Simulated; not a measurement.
# Ta5Sb4, r2SCAN: a self-consistent calculation at fixed positions

Program: an electronic-structure code (development build), plane waves with its own PAW datasets. The cell is strained, with displaced atoms. It was generated, and needn't be a real material.

## Input

Lengths are in Å, energies in eV and positions fractional. Keys for the starting density, mixing and convergence are left out.

```yaml
crystal:
  lattice:
    - [0.001056, 0.03574, 3.513549]
    - [5.135984, -4.983022, 1.706666]
    - [5.10847, 4.956564, -1.703616]
  atoms:
    - { symbol: Ta, position: [0.949015, 0.996266, 0.994748] }
    - { symbol: Ta, position: [0.292497, 0.05422, 0.675903] }
    - { symbol: Ta, position: [0.349847, 0.325178, 0.081575] }
    - { symbol: Ta, position: [0.709761, 0.928563, 0.30234] }
    - { symbol: Ta, position: [0.653334, 0.655321, 0.93815] }
    - { symbol: Sb, position: [0.081106, 0.235701, 0.346478] }
    - { symbol: Sb, position: [0.252643, 0.646515, 0.246155] }
    - { symbol: Sb, position: [0.001207, 0.731931, 0.670141] }
    - { symbol: Sb, position: [0.652202, 0.362718, 0.757174] }
kpoints:
  mp_grid: { grid: [5, 3, 3], shift: [0.5, 0.0, 0.5] }
magnetization:
  spin_polarized: false
scf:
  occupations: { method: cold, width: 0.0462 }
  lower_state_search: "off"
hamiltonian:
  pseudopotentials: { kind: paw }
  xc: r2scan
basis:
  ecutwfc: 500
```

## Result

- Free energy: -75717.5687 eV per cell, -8413.0632 eV per atom (its zero depends on the PAW datasets)
- Energy extrapolated to zero smearing: -75717.5693 eV per cell
- Valence electrons: 125
- k-points at the start of the run: 23
- Spin: not polarised

Electrons near each atom are the smooth valence density's integral over a sphere (radii in Å: Ta 1.40, Sb 1.40). The spheres may overlap, only waves up to 11 Å⁻¹ are summed, and the values aren't ionic charges.

| Atom | Electrons |
|---|---|
| Ta 1 | 11.30 |
| Ta 2 | 11.22 |
| Ta 3 | 11.43 |
| Ta 4 | 11.35 |
| Ta 5 | 11.53 |
| Sb 6 | 13.55 |
| Sb 7 | 13.53 |
| Sb 8 | 13.46 |
| Sb 9 | 13.43 |

Long-wave Fourier components of the smooth valence density, as its integral over the cell times exp(-iG·r), in electrons:

| h k l | d, Å | Re | Im |
|---|---|---|---|
| 0 1 0 | 7.165 | 3.65 | 1.15 |
| 0 0 1 | 7.128 | 9.93 | -0.79 |
| 0 1 1 | 5.122 | -8.93 | -1.16 |
| 0 1 -1 | 4.987 | -4.67 | 3.44 |
| 0 2 0 | 3.583 | -12.7 | -3.21 |
| 0 0 2 | 3.564 | -22.5 | -0.81 |
| 1 0 0 | 3.335 | 6.95 | -4.06 |
| 1 1 0 | 3.324 | 4.28 | 7.35 |
| 1 0 -1 | 3.322 | 4.57 | 9.56 |
| 1 1 -1 | 3.292 | 0.73 | -2.50 |
| 0 2 1 | 3.236 | 3.67 | 4.32 |
| 0 1 2 | 3.225 | 9.82 | -1.70 |
| 0 2 -1 | 3.167 | 9.99 | -0.96 |
| 0 1 -2 | 3.157 | 1.29 | -2.39 |

This state isn't known to be the ground state.
